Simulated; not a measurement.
# Ni6P4Yb, PBEsol: a self-consistent calculation at fixed positions

Program: an electronic-structure code (development build), plane waves with its own PAW datasets. The cell is a slab in vacuum. It was generated, and needn't be a real material.

## Input

Lengths are in Å, energies in eV and positions fractional. Keys for the starting density, mixing and convergence are left out.

```yaml
crystal:
  lattice:
    - [6.768939, 0.0, 0.0]
    - [-3.55339, -6.915613, 0.0]
    - [0.0, 0.0, 15.713321]
  symmetry: { detect: false, time_reversal: true }
  atoms:
    - { symbol: Ni, position: [0.08822, 0.55197, 0.168498], spin: 2.0 }
    - { symbol: Ni, position: [0.458716, 0.558092, 0.17775], spin: 2.0 }
    - { symbol: Ni, position: [0.118955, 0.243532, 0.088469], spin: 2.0 }
    - { symbol: P, position: [0.76252, 0.100836, 0.056424] }
    - { symbol: P, position: [0.317613, 0.099899, 0.066939] }
    - { symbol: P, position: [0.691176, 0.416834, 0.15107] }
    - { symbol: P, position: [0.297587, 0.593786, 0.052381] }
    - { symbol: Yb, position: [0.906025, 0.83767, 0.124261], spin: 1.0 }
    - { symbol: Ni, position: [0.538962, 0.444356, 0.0088], spin: 2.0 }
    - { symbol: Ni, position: [0.914087, 0.44705, 0.011297], spin: 2.0 }
    - { symbol: Ni, position: [0.461191, 0.891256, 0.133144], spin: 2.0 }
kpoints:
  mp_grid: { grid: [3, 3, 1], shift: [0.0, 0.5, 0.0] }
magnetization:
  spin_polarized: true
scf:
  occupations: { method: fermi_dirac }
  lower_state_search: standard
hamiltonian:
  pseudopotentials: { kind: paw }
  xc: pbesol
basis:
  ecutwfc: 420
```

## Result

- Free energy: -51460.8644 eV per cell, -4678.2604 eV per atom (its zero depends on the PAW datasets)
- Energy extrapolated to zero smearing: -51460.6673 eV per cell
- Valence electrons: 152
- k-points at the start of the run: 5
- Spin: collinear, with every site's spin moment under 0.01 μB

Electrons near each atom are the smooth valence density's integral over a sphere (radii in Å: Ni 1.38, P 1.39, Yb 1.40). The spheres may overlap, only waves up to 11 Å⁻¹ are summed, and the values aren't ionic charges.

| Atom | Electrons |
|---|---|
| Ni 1 | 17.54 |
| Ni 2 | 17.52 |
| Ni 3 | 17.81 |
| P 4 | 4.43 |
| P 5 | 4.46 |
| P 6 | 4.32 |
| P 7 | 4.59 |
| Yb 8 | 22.00 |
| Ni 9 | 17.29 |
| Ni 10 | 17.35 |
| Ni 11 | 17.48 |

Long-wave Fourier components of the smooth valence density, as its integral over the cell times exp(-iG·r), in electrons:

| h k l | d, Å | Re | Im |
|---|---|---|---|
| 0 0 1 | 15.713 | 112 | -82.0 |
| 0 0 2 | 7.857 | 28.8 | -100 |
| 0 1 0 | 6.916 | -38.8 | 7.85 |
| 0 1 1 | 6.330 | -9.38 | 10.0 |
| 0 1 -1 | 6.330 | -46.5 | -16.9 |
| 1 -1 0 | 6.138 | 7.87 | 10.2 |
| 1 0 0 | 6.021 | 6.02 | -3.72 |
| 1 -1 1 | 5.717 | 20.7 | -2.23 |
| 1 -1 -1 | 5.717 | -7.59 | 7.67 |
| 1 0 1 | 5.622 | -2.59 | -1.28 |
| 1 0 -1 | 5.622 | 16.6 | 4.21 |
| 0 0 3 | 5.238 | -28.0 | -53.5 |
| 0 1 2 | 5.191 | 6.39 | -20.0 |
| 0 1 -2 | 5.191 | -28.5 | -31.8 |

This state isn't known to be the ground state.
